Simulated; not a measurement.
# O4Er2Rb2, r2SCAN +U: a self-consistent calculation at fixed positions

Program: an electronic-structure code (development build), plane waves with its own PAW datasets. The cell matches entry 1528050 of the Crystallography Open Database, at 1.031 times its volume per atom.

## Input

Lengths are in Å, energies in eV and positions fractional. Keys for the starting density, mixing and convergence are left out.

```yaml
crystal:
  lattice:
    - [1.742745, 3.018524, 0.0]
    - [-3.485488, 4.024699, 6.53319]
    - [1.742745, 1.006175, 6.53319]
  atoms:
    - { symbol: O, position: [0.1655, 0.6115, 0.0575] }
    - { symbol: O, position: [0.6655, 0.1115, 0.5575] }
    - { symbol: O, position: [0.3345, 0.8885, 0.4425] }
    - { symbol: O, position: [0.8345, 0.3885, 0.9425] }
    - { symbol: Er, position: [0.25, 0.25, 0.25], spin: 3.0 }
    - { symbol: Er, position: [0.75, 0.75, 0.75], spin: -3.0 }
    - { symbol: Rb, position: [0.0, 0.0, 0.0] }
    - { symbol: Rb, position: [0.5, 0.5, 0.5] }
kpoints:
  mp_grid: { grid: [5, 3, 4], shift: [0.5, 0.0, 0.0] }
magnetization:
  spin_polarized: true
scf:
  occupations: { method: fermi_dirac }
hamiltonian:
  pseudopotentials: { kind: paw }
  xc: r2scan
  hubbard:
    projectors: all-electron-ortho-atomic
    sites: [{ species: Er, l: f, u_eff: 3.26 }]
    double_counting: amf
basis:
  ecutwfc: 500
```

## Result

- Free energy: -33047.9416 eV per cell, -4130.9927 eV per atom (its zero depends on the PAW datasets)
- Energy extrapolated to zero smearing: -33047.9416 eV per cell
- Valence electrons: 86
- k-points at the start of the run: 31
- Spin: collinear
- Total spin moment of the cell: about 0.0 μB

Electrons near each atom are the smooth valence density's integral over a sphere (radii in Å: O 0.95, Er 1.40, Rb 1.40). The spheres may overlap, only waves up to 11 Å⁻¹ are summed, and the values aren't ionic charges. The spin moments are the program's own, from other spheres that don't overlap.

| Atom | Electrons | Spin moment, μB |
|---|---|---|
| O 1 | 5.71 | 0.00 |
| O 2 | 5.71 | 0.00 |
| O 3 | 5.71 | 0.00 |
| O 4 | 5.71 | 0.00 |
| Er 5 | 19.96 | 2.98 |
| Er 6 | 19.96 | -2.98 |
| Rb 7 | 7.51 | 0.00 |
| Rb 8 | 7.51 | 0.00 |

Long-wave Fourier components of the smooth valence density, as its integral over the cell times exp(-iG·r), in electrons:

| h k l | d, Å | Re | Im |
|---|---|---|---|
| 0 1 1 | 6.533 | -35.9 | 0.00 |
| 0 2 2 | 3.267 | 29.2 | 0.00 |
| 1 0 1 | 2.983 | -17.2 | 0.00 |
| 1 1 0 | 2.983 | -17.2 | 0.00 |
| 0 2 0 | 2.983 | -17.2 | 0.00 |
| 1 2 1 | 2.885 | 19.0 | 0.00 |
| 1 -1 0 | 2.885 | 19.0 | 0.00 |
| 0 1 -1 | 2.885 | 19.0 | 0.00 |
| 1 0 -1 | 2.570 | 45.3 | 0.00 |
| 1 1 2 | 2.570 | 45.3 | 0.00 |
| 0 3 1 | 2.570 | 45.3 | 0.00 |
| 1 3 2 | 2.392 | -7.22 | 0.00 |
| 1 -2 -1 | 2.392 | -7.22 | 0.00 |
| 0 0 2 | 2.392 | -7.22 | 0.00 |

This state isn't known to be the ground state. An open f shell has many self-consistent states, and a run often ends in a higher one.
